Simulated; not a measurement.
# Ce3Ni15, PBE: a self-consistent calculation at fixed positions

Program: an electronic-structure code (development build), plane waves with its own PAW datasets. The cell is a slab in vacuum. It was generated, and needn't be a real material.

## Input

Lengths are in Å, energies in eV and positions fractional. Keys for the starting density, mixing and convergence are left out.

```yaml
crystal:
  lattice:
    - [4.997157, 0.0, 0.0]
    - [2.611456, -4.268191, 0.0]
    - [0.0, 0.0, 24.817499]
  atoms:
    - { symbol: Ce, position: [0.016837, 0.014109, 0.041058] }
    - { symbol: Ce, position: [0.976753, 0.008165, 0.205478] }
    - { symbol: Ce, position: [0.966687, 0.018911, 0.371146] }
    - { symbol: Ni, position: [0.68834, 0.664195, 0.04285] }
    - { symbol: Ni, position: [0.674701, 0.696304, 0.202225] }
    - { symbol: Ni, position: [0.660193, 0.693682, 0.36912] }
    - { symbol: Ni, position: [0.327067, 0.344365, 0.043897] }
    - { symbol: Ni, position: [0.308755, 0.350323, 0.207249] }
    - { symbol: Ni, position: [0.32085, 0.362091, 0.373017] }
    - { symbol: Ni, position: [0.989281, 0.529002, 0.119596] }
    - { symbol: Ni, position: [0.988119, 0.505896, 0.287929] }
    - { symbol: Ni, position: [0.965176, 0.542697, 0.447746] }
    - { symbol: Ni, position: [0.520772, 0.9954, 0.122061] }
    - { symbol: Ni, position: [0.489592, 0.032636, 0.287407] }
    - { symbol: Ni, position: [0.493927, 0.008974, 0.447436] }
    - { symbol: Ni, position: [0.482197, 0.517694, 0.127626] }
    - { symbol: Ni, position: [0.503105, 0.520593, 0.285801] }
    - { symbol: Ni, position: [0.520477, 0.487485, 0.454634] }
kpoints:
  mp_grid: { grid: [4, 4, 1], shift: [0.0, 0.5, 0.0] }
magnetization:
  spin_polarized: false
scf:
  occupations: { method: fermi_dirac }
  lower_state_search: "off"
hamiltonian:
  pseudopotentials: { kind: paw }
  xc: pbe
basis:
  ecutwfc: 420
```

## Result

- Free energy: -107323.0597 eV per cell, -5962.3922 eV per atom (its zero depends on the PAW datasets)
- Energy extrapolated to zero smearing: -107322.5878 eV per cell
- Valence electrons: 306
- k-points at the start of the run: 8
- Spin: not polarised

Electrons near each atom are the smooth valence density's integral over a sphere (radii in Å: Ce 1.40, Ni 1.38). The spheres may overlap, only waves up to 11 Å⁻¹ are summed, and the values aren't ionic charges.

| Atom | Electrons |
|---|---|
| Ce 1 | 9.36 |
| Ce 2 | 9.39 |
| Ce 3 | 9.37 |
| Ni 4 | 17.62 |
| Ni 5 | 17.84 |
| Ni 6 | 17.85 |
| Ni 7 | 17.59 |
| Ni 8 | 17.82 |
| Ni 9 | 17.81 |
| Ni 10 | 17.93 |
| Ni 11 | 17.82 |
| Ni 12 | 17.63 |
| Ni 13 | 17.86 |
| Ni 14 | 17.81 |
| Ni 15 | 17.64 |
| Ni 16 | 17.77 |
| Ni 17 | 17.76 |
| Ni 18 | 17.49 |

Long-wave Fourier components of the smooth valence density, as its integral over the cell times exp(-iG·r), in electrons:

| h k l | d, Å | Re | Im |
|---|---|---|---|
| 0 0 1 | 24.817 | 1.32 | -199 |
| 0 0 2 | 12.409 | -4.89 | -0.40 |
| 0 0 3 | 8.273 | -0.95 | -72.2 |
| 0 0 4 | 6.204 | -8.96 | 1.66 |
| 0 0 5 | 4.963 | -6.60 | -49.0 |
| 1 1 0 | 4.362 | -76.9 | 7.88 |
| 1 1 1 | 4.296 | 5.69 | 51.8 |
| 1 1 -1 | 4.296 | -6.15 | -50.7 |
| 0 1 0 | 4.268 | -70.9 | 9.88 |
| 1 0 0 | 4.263 | -66.2 | 7.46 |
| 0 1 1 | 4.206 | 8.23 | 47.1 |
| 0 1 -1 | 4.206 | -4.99 | -44.1 |
| 1 0 1 | 4.201 | 9.49 | 40.3 |
| 1 0 -1 | 4.201 | 2.38 | -46.9 |

This state isn't known to be the ground state.
